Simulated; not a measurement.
# Mn4Si4, a composed functional: a self-consistent calculation at fixed positions

Program: an electronic-structure code (development build), plane waves with its own PAW datasets. The cell is a known structure type with other elements put in, then strained and with its atoms displaced. It was generated, and needn't be a real material.

## Input

Lengths are in Å, energies in eV and positions fractional. Keys for the starting density, mixing and convergence are left out.

```yaml
crystal:
  lattice:
    - [6.375014, -0.084169, 0.063341]
    - [-0.045039, 3.299534, -0.018772]
    - [0.047219, -0.026153, 4.678442]
  atoms:
    - { symbol: Mn, position: [0.178811, 0.242786, 0.122745] }
    - { symbol: Mn, position: [0.318141, 0.765641, 0.632535] }
    - { symbol: Mn, position: [0.675327, 0.248629, 0.372032] }
    - { symbol: Mn, position: [0.822097, 0.735746, 0.882573] }
    - { symbol: Si, position: [0.028245, 0.258393, 0.609577] }
    - { symbol: Si, position: [0.466575, 0.755368, 0.122203] }
    - { symbol: Si, position: [0.540625, 0.266948, 0.888667] }
    - { symbol: Si, position: [0.964449, 0.748005, 0.393774] }
kpoints:
  mp_grid: { grid: [3, 6, 4], shift: [0.5, 0.0, 0.0] }
magnetization:
  spin_polarized: false
scf:
  occupations: { method: fermi_dirac }
  lower_state_search: "off"
hamiltonian:
  pseudopotentials: { kind: paw }
  xc: { exchange: { rpw86: 0.37, pbe: 0.63 }, correlation: pbe }
basis:
  ecutwfc: 420
```

## Result

- Free energy: -18188.1643 eV per cell, -2273.5205 eV per atom (its zero depends on the PAW datasets)
- Energy extrapolated to zero smearing: -18187.9308 eV per cell
- Valence electrons: 76
- k-points at the start of the run: 38
- Spin: not polarised

Electrons near each atom are the smooth valence density's integral over a sphere (radii in Å: Mn 1.40, Si 1.40). The spheres may overlap, only waves up to 11 Å⁻¹ are summed, and the values aren't ionic charges.

| Atom | Electrons |
|---|---|
| Mn 1 | 14.77 |
| Mn 2 | 14.73 |
| Mn 3 | 14.82 |
| Mn 4 | 14.85 |
| Si 5 | 4.57 |
| Si 6 | 4.49 |
| Si 7 | 4.49 |
| Si 8 | 4.56 |

Long-wave Fourier components of the smooth valence density, as its integral over the cell times exp(-iG·r), in electrons:

| h k l | d, Å | Re | Im |
|---|---|---|---|
| 1 0 0 | 6.372 | 0.08 | 0.00 |
| 0 0 1 | 4.678 | 0.98 | -0.15 |
| 1 0 1 | 3.807 | 9.81 | 0.45 |
| 1 0 -1 | 3.736 | 8.13 | -0.13 |
| 0 1 0 | 3.299 | 0.48 | -0.08 |
| 2 0 0 | 3.186 | -22.1 | -0.48 |
| 1 -1 0 | 2.962 | -0.74 | -2.59 |
| 1 1 0 | 2.898 | -0.59 | -1.71 |
| 0 1 -1 | 2.710 | 24.5 | 0.76 |
| 0 1 1 | 2.682 | -26.5 | 0.04 |
| 2 0 1 | 2.658 | -21.1 | 0.20 |
| 2 0 -1 | 2.609 | 19.7 | 0.98 |
| 1 -1 1 | 2.524 | 23.9 | -1.23 |
| 1 -1 -1 | 2.481 | 22.4 | 0.93 |

This state isn't known to be the ground state.
